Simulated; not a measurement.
# O6KBrAs4, a composed functional: a self-consistent calculation at fixed positions

Program: an electronic-structure code (development build), plane waves with its own PAW datasets. The cell is a known structure type with other elements put in, then strained and with its atoms displaced. It was generated, and needn't be a real material.

## Input

Lengths are in Å, energies in eV and positions fractional. Keys for the starting density, mixing and convergence are left out.

```yaml
crystal:
  lattice:
    - [5.481465, -0.011568, -0.04555]
    - [-2.750751, 4.619858, 0.019096]
    - [-0.077015, -0.007183, 8.847405]
  atoms:
    - { symbol: O, position: [0.490865, 0.99739, 0.320291] }
    - { symbol: O, position: [0.50699, 0.503969, 0.316414] }
    - { symbol: O, position: [0.005383, 0.503977, 0.314318] }
    - { symbol: O, position: [0.006595, 0.496463, 0.687255] }
    - { symbol: O, position: [0.497725, 0.496406, 0.693096] }
    - { symbol: O, position: [0.499243, 0.001217, 0.682948] }
    - { symbol: K, position: [0.001775, 0.994697, 0.504022] }
    - { symbol: Br, position: [0.003158, 0.003319, 0.011677] }
    - { symbol: As, position: [0.331215, 0.673932, 0.205243] }
    - { symbol: As, position: [0.678142, 0.341394, 0.211685] }
    - { symbol: As, position: [0.320999, 0.658402, 0.790898] }
    - { symbol: As, position: [0.663507, 0.315716, 0.791216] }
kpoints:
  mp_grid: { grid: [4, 4, 2], shift: [0.0, 0.5, 0.0] }
magnetization:
  spin_polarized: false
scf:
  occupations: { method: fermi_dirac }
  lower_state_search: "off"
hamiltonian:
  pseudopotentials: { kind: paw }
  xc: { exchange: { rpbe: 0.75, slater: 0.25 }, correlation: pbesol }
basis:
  ecutwfc: 420
```

## Result

- Free energy: -27029.1144 eV per cell, -2252.4262 eV per atom (its zero depends on the PAW datasets)
- Energy extrapolated to zero smearing: -27029.1144 eV per cell
- Valence electrons: 112
- k-points at the start of the run: 16
- Spin: not polarised

Electrons near each atom are the smooth valence density's integral over a sphere (radii in Å: O 0.95, K 1.40, Br 1.40, As 1.40). The spheres may overlap, only waves up to 11 Å⁻¹ are summed, and the values aren't ionic charges.

| Atom | Electrons |
|---|---|
| O 1 | 5.74 |
| O 2 | 5.70 |
| O 3 | 5.78 |
| O 4 | 5.80 |
| O 5 | 5.74 |
| O 6 | 5.80 |
| K 7 | 7.78 |
| Br 8 | 6.03 |
| As 9 | 14.78 |
| As 10 | 14.91 |
| As 11 | 15.08 |
| As 12 | 14.98 |

Long-wave Fourier components of the smooth valence density, as its integral over the cell times exp(-iG·r), in electrons:

| h k l | d, Å | Re | Im |
|---|---|---|---|
| 0 0 1 | 8.847 | -1.15 | -0.07 |
| 1 -1 0 | 4.721 | -25.5 | -0.15 |
| 1 0 0 | 4.704 | -22.0 | -0.98 |
| 0 1 0 | 4.614 | -22.7 | -0.15 |
| 0 0 2 | 4.423 | -51.5 | -0.45 |
| 1 -1 -1 | 4.189 | -2.87 | 1.19 |
| 1 0 -1 | 4.180 | -4.37 | 0.38 |
| 1 -1 1 | 4.141 | -5.26 | 0.26 |
| 1 0 1 | 4.127 | -2.36 | -0.80 |
| 0 1 -1 | 4.094 | -6.00 | -0.43 |
| 0 1 1 | 4.088 | -2.36 | 0.30 |
| 1 -1 -2 | 3.250 | 33.2 | 0.64 |
| 1 0 -2 | 3.247 | 31.8 | 1.29 |
| 1 -1 2 | 3.206 | 34.1 | -0.66 |

This state isn't known to be the ground state.
